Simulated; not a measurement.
# SCOH2, a composed functional: a self-consistent calculation at fixed positions

Program: an electronic-structure code (development build), plane waves with its own PAW datasets. The system is an isolated atom, molecule or cluster in a periodic box.

## Input

Lengths are in Å, energies in eV and positions fractional. Keys for the starting density, mixing and convergence are left out.

```yaml
crystal:
  lattice:
    - [10.650113, 0.0, 0.0]
    - [0.0, 9.079621, 0.0]
    - [0.0, 0.0, 8.030244]
  atoms:
    - { symbol: S, position: [0.603178018, 0.502464981, 0.492784811] }
    - { symbol: C, position: [0.431437855, 0.539696453, 0.536803483] }
    - { symbol: O, position: [0.331769794, 0.540352554, 0.55999024] }
    - { symbol: H, position: [0.668230206, 0.610844373, 0.44000976] }
    - { symbol: H, position: [0.647014593, 0.389155627, 0.517016295] }
kpoints:
  mp_grid: { grid: [1, 1, 1], shift: [0.0, 0.0, 0.0] }
magnetization:
  spin_polarized: false
scf:
  occupations: { method: fermi_dirac }
  lower_state_search: "off"
hamiltonian:
  pseudopotentials: { kind: paw }
  xc: { exchange: { rpw86: 0.86, rpbe: 0.14 }, correlation: pbe }
basis:
  ecutwfc: 420
```

## Result

- Free energy: -1766.3243 eV per cell, -353.2649 eV per atom (its zero depends on the PAW datasets)
- Energy extrapolated to zero smearing: -1766.3164 eV per cell
- Valence electrons: 18
- k-points at the start of the run: 1
- Spin: not polarised

Electrons near each atom are the smooth valence density's integral over a sphere (radii in Å: S 1.32, C 1.06, O 0.95, H 0.66). The spheres may overlap, only waves up to 11 Å⁻¹ are summed, and the values aren't ionic charges.

| Atom | Electrons |
|---|---|
| S 1 | 6.14 |
| C 2 | 5.30 |
| O 3 | 6.10 |
| H 4 | 0.80 |
| H 5 | 0.99 |

Long-wave Fourier components of the smooth valence density, as its integral over the cell times exp(-iG·r), in electrons:

| h k l | d, Å | Re | Im |
|---|---|---|---|
| 1 0 0 | 10.650 | -11.7 | -1.73 |
| 0 1 0 | 9.080 | -16.2 | 2.47 |
| 0 0 1 | 8.030 | -15.9 | 2.46 |
| 1 1 0 | 6.910 | 12.2 | 0.37 |
| 1 -1 0 | 6.910 | 8.99 | 3.47 |
| 1 0 1 | 6.412 | 12.9 | 0.11 |
| 1 0 -1 | 6.412 | 7.95 | 2.97 |
| 0 1 1 | 6.015 | 13.8 | -4.48 |
| 0 1 -1 | 6.015 | 14.8 | 0.17 |
| 2 0 0 | 5.325 | -0.14 | 1.17 |
| 1 1 1 | 5.237 | -12.7 | 1.66 |
| 1 1 -1 | 5.237 | -8.95 | -2.36 |
| 1 -1 1 | 5.237 | -10.6 | -2.40 |
| 1 -1 -1 | 5.237 | -5.38 | -3.72 |

This state isn't known to be the ground state.
